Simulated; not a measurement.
# Si16C15B, r2SCAN: a self-consistent calculation at fixed positions

Program: an electronic-structure code (development build), plane waves with its own PAW datasets. The cell is a crystal's, with a point defect. It was generated, and needn't be a real material.

## Input

Lengths are in Å, energies in eV and positions fractional. Keys for the starting density, mixing and convergence are left out.

```yaml
crystal:
  lattice:
    - [6.16594215, 0.0, 0.0]
    - [-3.08297107, 5.33986254, 0.0]
    - [0.0, 0.0, 9.95799657]
  atoms:
    - { symbol: Si, position: [0.166666667, 0.833333333, 0.0] }
    - { symbol: Si, position: [0.166666667, 0.833333333, 0.5] }
    - { symbol: Si, position: [0.166666667, 0.333333333, 0.0] }
    - { symbol: Si, position: [0.166666667, 0.333333333, 0.5] }
    - { symbol: Si, position: [0.666666667, 0.833333333, 0.0] }
    - { symbol: Si, position: [0.666666667, 0.833333333, 0.5] }
    - { symbol: Si, position: [0.666666667, 0.333333333, 0.0] }
    - { symbol: Si, position: [0.666666667, 0.333333333, 0.5] }
    - { symbol: Si, position: [0.333333333, 0.666666667, 0.25] }
    - { symbol: Si, position: [0.333333333, 0.666666667, 0.75] }
    - { symbol: Si, position: [0.333333333, 0.166666667, 0.25] }
    - { symbol: Si, position: [0.333333333, 0.166666667, 0.75] }
    - { symbol: Si, position: [0.833333333, 0.666666667, 0.25] }
    - { symbol: Si, position: [0.833333333, 0.666666667, 0.75] }
    - { symbol: Si, position: [0.833333333, 0.166666667, 0.25] }
    - { symbol: Si, position: [0.833333333, 0.166666667, 0.75] }
    - { symbol: C, position: [0.166666667, 0.833333333, 0.1895] }
    - { symbol: C, position: [0.166666667, 0.833333333, 0.6895] }
    - { symbol: C, position: [0.166666667, 0.333333333, 0.1895] }
    - { symbol: C, position: [0.166666667, 0.333333333, 0.6895] }
    - { symbol: C, position: [0.666666667, 0.833333333, 0.1895] }
    - { symbol: C, position: [0.666666667, 0.833333333, 0.6895] }
    - { symbol: C, position: [0.666666667, 0.333333333, 0.1895] }
    - { symbol: C, position: [0.666666667, 0.333333333, 0.6895] }
    - { symbol: C, position: [0.333333333, 0.666666667, 0.4395] }
    - { symbol: C, position: [0.333333333, 0.666666667, 0.9395] }
    - { symbol: C, position: [0.333333333, 0.166666667, 0.4395] }
    - { symbol: C, position: [0.333333333, 0.166666667, 0.9395] }
    - { symbol: C, position: [0.833333333, 0.666666667, 0.4395] }
    - { symbol: C, position: [0.833333333, 0.666666667, 0.9395] }
    - { symbol: C, position: [0.833333333, 0.166666667, 0.4395] }
    - { symbol: B, position: [0.833333333, 0.166666667, 0.9395], spin: 1.0 }
kpoints:
  mp_grid: { grid: [4, 4, 2], shift: [0.0, 0.0, 0.0] }
magnetization:
  spin_polarized: true
scf:
  occupations: { method: fermi_dirac, width: 0.0231 }
hamiltonian:
  pseudopotentials: { kind: paw }
  xc: r2scan
basis:
  ecutwfc: 500
```

## Result

- Free energy: -14163.3611 eV per cell, -442.6050 eV per atom (its zero depends on the PAW datasets)
- Energy extrapolated to zero smearing: -14163.3551 eV per cell
- Valence electrons: 127
- k-points at the start of the run: 8
- Spin: collinear, with every site's spin moment under 0.01 μB

Electrons near each atom are the smooth valence density's integral over a sphere (radii in Å: Si 1.40, C 1.06, B 1.15). The spheres may overlap, only waves up to 11 Å⁻¹ are summed, and the values aren't ionic charges.

| Atom | Electrons |
|---|---|
| Si 1 | 4.55 |
| Si 2 | 4.56 |
| Si 3 | 4.54 |
| Si 4 | 4.56 |
| Si 5 | 4.54 |
| Si 6 | 4.56 |
| Si 7 | 4.54 |
| Si 8 | 4.56 |
| Si 9 | 4.56 |
| Si 10 | 4.55 |
| Si 11 | 4.56 |
| Si 12 | 4.55 |
| Si 13 | 4.56 |
| Si 14 | 4.55 |
| Si 15 | 4.55 |
| Si 16 | 4.56 |
| C 17 | 4.31 |
| C 18 | 4.31 |
| C 19 | 4.30 |
| C 20 | 4.30 |
| C 21 | 4.30 |
| C 22 | 4.30 |
| C 23 | 4.30 |
| C 24 | 4.30 |
| C 25 | 4.31 |
| C 26 | 4.29 |
| C 27 | 4.31 |
| C 28 | 4.29 |
| C 29 | 4.31 |
| C 30 | 4.29 |
| C 31 | 4.31 |
| B 32 | 3.72 |

Long-wave Fourier components of the smooth valence density, as its integral over the cell times exp(-iG·r), in electrons:

| h k l | d, Å | Re | Im |
|---|---|---|---|
| 0 0 1 | 9.958 | -0.88 | -0.35 |
| 1 0 0 | 5.340 | -0.46 | -0.76 |
| 1 -1 0 | 5.340 | 0.46 | -0.76 |
| 0 1 0 | 5.340 | -0.46 | 0.76 |
| 0 0 2 | 4.979 | -0.65 | -0.63 |
| 1 0 1 | 4.706 | -0.14 | -0.86 |
| 1 0 -1 | 4.706 | -0.68 | -0.55 |
| 1 -1 1 | 4.706 | 0.68 | -0.55 |
| 1 -1 -1 | 4.706 | 0.14 | -0.86 |
| 0 1 1 | 4.706 | -0.68 | 0.55 |
| 0 1 -1 | 4.706 | -0.14 | 0.86 |
| 1 0 2 | 3.642 | 0.20 | -0.85 |
| 1 0 -2 | 3.642 | -0.84 | -0.26 |
| 1 -1 2 | 3.642 | 0.84 | -0.26 |

This state isn't known to be the ground state.
